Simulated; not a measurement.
# In2Br2, r2SCAN: a self-consistent calculation at fixed positions

Program: an electronic-structure code (development build), plane waves with its own PAW datasets. The cell matches entry 9008982 of the Crystallography Open Database, at 0.987 times its volume per atom.

## Input

Lengths are in Å, energies in eV and positions fractional. Keys for the starting density, mixing and convergence are left out.

```yaml
crystal:
  lattice:
    - [4.440854, 0.0, 0.0]
    - [2.220427, -6.168406, 0.0]
    - [0.0, 0.0, -4.709695]
  atoms:
    - { symbol: In, position: [0.386, 0.228, 0.75] }
    - { symbol: In, position: [0.614, 0.772, 0.25] }
    - { symbol: Br, position: [0.16, 0.68, 0.75] }
    - { symbol: Br, position: [0.84, 0.32, 0.25] }
kpoints:
  mp_grid: { grid: [4, 3, 4], shift: [0.5, 0.0, 0.5] }
magnetization:
  spin_polarized: false
scf:
  occupations: { method: gaussian, width: 0.2102 }
  lower_state_search: "off"
hamiltonian:
  pseudopotentials: { kind: paw }
  xc: r2scan
basis:
  ecutwfc: 500
```

## Result

- Free energy: -16812.3302 eV per cell, -4203.0825 eV per atom (its zero depends on the PAW datasets)
- Energy extrapolated to zero smearing: -16812.3302 eV per cell
- Valence electrons: 40
- k-points at the start of the run: 12
- Spin: not polarised

Electrons near each atom are the smooth valence density's integral over a sphere (radii in Å: In 1.40, Br 1.40). The spheres may overlap, only waves up to 11 Å⁻¹ are summed, and the values aren't ionic charges.

| Atom | Electrons |
|---|---|
| In 1 | 11.26 |
| In 2 | 11.26 |
| Br 3 | 6.09 |
| Br 4 | 6.09 |

Long-wave Fourier components of the smooth valence density, as its integral over the cell times exp(-iG·r), in electrons:

| h k l | d, Å | Re | Im |
|---|---|---|---|
| 0 1 0 | 6.168 | -1.73 | 0.00 |
| 1 0 0 | 4.178 | -9.53 | 0.00 |
| 1 1 0 | 4.178 | -9.53 | 0.00 |
| 0 1 1 | 3.743 | 10.3 | 0.00 |
| 0 1 -1 | 3.743 | -10.3 | 0.00 |
| 1 0 1 | 3.126 | 15.5 | 0.00 |
| 1 0 -1 | 3.126 | -15.5 | 0.00 |
| 1 1 1 | 3.126 | -15.5 | 0.00 |
| 1 1 -1 | 3.126 | 15.5 | 0.00 |
| 0 2 0 | 3.084 | -18.5 | 0.00 |
| 1 2 0 | 3.017 | 2.37 | 0.00 |
| 1 -1 0 | 3.017 | 2.37 | 0.00 |
| 0 2 1 | 2.580 | 6.87 | 0.00 |
| 0 2 -1 | 2.580 | -6.87 | 0.00 |

This state isn't known to be the ground state.
